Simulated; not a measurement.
# In2Te2S, r2SCAN: a self-consistent calculation at fixed positions

Program: an electronic-structure code (development build), plane waves with its own PAW datasets. The cell is a known structure type with other elements put in, at an estimated volume, with no exact symmetry. It was generated, and needn't be a real material.

## Input

Lengths are in Å, energies in eV and positions fractional. Keys for the starting density, mixing and convergence are left out.

```yaml
crystal:
  lattice:
    - [4.22680369, -0.02173165, 0.00694796]
    - [-2.1322216, 3.67240574, -0.01831144]
    - [-2.10345068, 1.19136783, 9.83223932]
  atoms:
    - { symbol: In, position: [0.126156, 0.907299, 0.32163] }
    - { symbol: In, position: [0.878963, 0.108678, 0.676974] }
    - { symbol: Te, position: [0.708449, 0.274719, 0.157905] }
    - { symbol: Te, position: [0.294966, 0.683672, 0.835732] }
    - { symbol: S, position: [0.506101, 0.492525, 0.503983] }
kpoints:
  mp_grid: { grid: [5, 5, 2], shift: [0.0, 0.0, 0.5] }
magnetization:
  spin_polarized: false
scf:
  occupations: { method: fermi_dirac, width: 0.0257 }
  lower_state_search: "off"
hamiltonian:
  pseudopotentials: { kind: paw }
  xc: r2scan
basis:
  ecutwfc: 500
```

## Result

- Free energy: -26120.9049 eV per cell, -5224.1810 eV per atom (its zero depends on the PAW datasets)
- Energy extrapolated to zero smearing: -26120.9038 eV per cell
- Valence electrons: 64
- k-points at the start of the run: 25
- Spin: not polarised

Electrons near each atom are the smooth valence density's integral over a sphere (radii in Å: In 1.40, Te 1.40, S 1.32). The spheres may overlap, only waves up to 11 Å⁻¹ are summed, and the values aren't ionic charges.

| Atom | Electrons |
|---|---|
| In 1 | 11.24 |
| In 2 | 11.28 |
| Te 3 | 14.09 |
| Te 4 | 14.12 |
| S 5 | 5.17 |

Long-wave Fourier components of the smooth valence density, as its integral over the cell times exp(-iG·r), in electrons:

| h k l | d, Å | Re | Im |
|---|---|---|---|
| 0 0 1 | 9.840 | -0.23 | 0.41 |
| 0 0 2 | 4.920 | -19.4 | -0.79 |
| 1 -1 -1 | 3.646 | 10.7 | 0.63 |
| 0 1 0 | 3.637 | 4.38 | -1.66 |
| 1 0 0 | 3.616 | 3.03 | -0.01 |
| 1 -1 0 | 3.574 | -11.9 | 2.38 |
| 0 1 1 | 3.547 | -14.0 | -3.16 |
| 1 0 -1 | 3.539 | -11.8 | 0.47 |
| 0 1 -1 | 3.291 | 2.24 | 2.52 |
| 1 -1 -2 | 3.282 | 5.84 | -3.59 |
| 0 0 3 | 3.280 | -7.25 | -0.76 |
| 1 0 1 | 3.266 | 1.55 | 0.10 |
| 1 -1 1 | 3.131 | -35.0 | 1.85 |
| 1 0 -2 | 3.103 | -32.5 | 1.08 |

This state isn't known to be the ground state.
